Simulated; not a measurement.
# Li4Ge2Zr, a composed functional: a self-consistent calculation at fixed positions

Program: an electronic-structure code (development build), plane waves with its own PAW datasets. The cell is strained, with displaced atoms. It was generated, and needn't be a real material.

## Input

Lengths are in Å, energies in eV and positions fractional. Keys for the starting density, mixing and convergence are left out.

```yaml
crystal:
  lattice:
    - [4.847938, 0.004116, 0.002991]
    - [-2.420404, 4.195426, -0.000107]
    - [-2.418942, 1.399161, 6.215937]
  atoms:
    - { symbol: Li, position: [0.792613, 0.230121, 0.353367] }
    - { symbol: Li, position: [0.226417, 0.805227, 0.637796] }
    - { symbol: Li, position: [0.931502, 0.07086, 0.794887] }
    - { symbol: Li, position: [0.062701, 0.940878, 0.216879] }
    - { symbol: Ge, position: [0.642699, 0.372077, 0.903473] }
    - { symbol: Ge, position: [0.353373, 0.635407, 0.101932] }
    - { symbol: Zr, position: [0.493731, 0.497331, 0.500201] }
kpoints:
  mp_grid: { grid: [5, 5, 3], shift: [0.0, 0.5, 0.0] }
magnetization:
  spin_polarized: false
scf:
  occupations: { method: fermi_dirac }
  lower_state_search: "off"
hamiltonian:
  pseudopotentials: { kind: paw }
  xc: { exchange: { rpbe: 0.29, b88: 0.71 }, correlation: lyp }
basis:
  ecutwfc: 420
```

## Result

- Free energy: -13621.9252 eV per cell, -1945.9893 eV per atom (its zero depends on the PAW datasets)
- Energy extrapolated to zero smearing: -13621.8417 eV per cell
- Valence electrons: 52
- k-points at the start of the run: 38
- Spin: not polarised

Electrons near each atom are the smooth valence density's integral over a sphere (radii in Å: Li 1.40, Ge 1.40, Zr 1.40). The spheres may overlap, only waves up to 11 Å⁻¹ are summed, and the values aren't ionic charges.

| Atom | Electrons |
|---|---|
| Li 1 | 2.77 |
| Li 2 | 2.75 |
| Li 3 | 2.58 |
| Li 4 | 2.61 |
| Ge 5 | 12.88 |
| Ge 6 | 12.89 |
| Zr 7 | 10.17 |

Long-wave Fourier components of the smooth valence density, as its integral over the cell times exp(-iG·r), in electrons:

| h k l | d, Å | Re | Im |
|---|---|---|---|
| 0 0 1 | 6.217 | 8.49 | -0.48 |
| 1 0 0 | 4.100 | -16.9 | -0.47 |
| 0 1 0 | 4.095 | -18.2 | -0.04 |
| 1 -1 -1 | 4.092 | -19.1 | -0.66 |
| 0 1 1 | 3.829 | 3.58 | 0.36 |
| 1 0 -1 | 3.829 | 5.45 | 0.76 |
| 1 -1 0 | 3.827 | 2.91 | 0.00 |
| 1 0 1 | 3.123 | -11.2 | 0.26 |
| 0 1 -1 | 3.119 | -11.7 | -0.08 |
| 1 -1 -2 | 3.118 | -12.1 | -1.36 |
| 0 0 2 | 3.108 | 8.02 | -0.01 |
| 0 1 2 | 2.789 | 4.53 | -0.52 |
| 1 -1 1 | 2.789 | 4.05 | 0.25 |
| 1 0 -2 | 2.787 | 5.84 | -0.33 |

This state isn't known to be the ground state.
